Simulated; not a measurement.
# ZnCdF3, PBE with spin-orbit coupling: a self-consistent calculation at fixed positions

Program: an electronic-structure code (development build), plane waves with its own PAW datasets. The cell is a known structure type with other elements put in, at an estimated volume. It was generated, and needn't be a real material.

## Input

Lengths are in Å, energies in eV and positions fractional. Keys for the starting density, mixing and convergence are left out.

```yaml
crystal:
  lattice:
    - [3.948407, 0.0, 0.0]
    - [0.0, 3.948407, 0.0]
    - [0.0, 0.0, 3.948407]
  atoms:
    - { symbol: Zn, position: [0.5, 0.5, 0.5] }
    - { symbol: Cd, position: [0.0, 0.0, 0.0] }
    - { symbol: F, position: [0.5, 0.5, 0.0] }
    - { symbol: F, position: [0.0, 0.5, 0.5] }
    - { symbol: F, position: [0.5, 0.0, 0.5] }
kpoints:
  mp_grid: { grid: [5, 5, 5], shift: [0.5, 0.5, 0.5] }
magnetization:
  noncollinear: true
  spin_orbit: true
scf:
  occupations: { method: cold, width: 0.0361 }
hamiltonian:
  pseudopotentials: { kind: paw_fr }
  xc: pbe
basis:
  ecutwfc: 420
```

## Result

- Free energy: -14001.6619 eV per cell, -2800.3324 eV per atom (its zero depends on the PAW datasets)
- Energy extrapolated to zero smearing: -14001.6619 eV per cell
- Valence electrons: 53
- k-points at the start of the run: 10
- Spin: spinor wavefunctions, with every site's spin moment under 0.01 μB

Electrons near each atom are the smooth valence density's integral over a sphere (radii in Å: Zn 1.40, Cd 1.40, F 0.96). The spheres may overlap, only waves up to 11 Å⁻¹ are summed, and the values aren't ionic charges.

| Atom | Electrons |
|---|---|
| Zn 1 | 11.97 |
| Cd 2 | 18.45 |
| F 3 | 6.73 |
| F 4 | 6.73 |
| F 5 | 6.73 |

Long-wave Fourier components of the smooth valence density, as its integral over the cell times exp(-iG·r), in electrons:

| h k l | d, Å | Re | Im |
|---|---|---|---|
| 0 1 1 | 2.792 | 15.6 | 0.00 |
| 0 1 -1 | 2.792 | 15.6 | 0.00 |
| 1 0 1 | 2.792 | 15.6 | 0.00 |
| 1 0 -1 | 2.792 | 15.6 | 0.00 |
| 1 1 0 | 2.792 | 15.6 | 0.00 |
| 1 -1 0 | 2.792 | 15.6 | 0.00 |
| 1 1 1 | 2.280 | 17.2 | 0.00 |
| 1 1 -1 | 2.280 | 17.2 | 0.00 |
| 1 -1 1 | 2.280 | 17.2 | 0.00 |
| 1 -1 -1 | 2.280 | 17.2 | 0.00 |
| 0 0 2 | 1.974 | 27.4 | 0.00 |
| 0 2 0 | 1.974 | 27.4 | 0.00 |
| 2 0 0 | 1.974 | 27.4 | 0.00 |
| 0 1 2 | 1.766 | -1.42 | 0.00 |

This state isn't known to be the ground state.
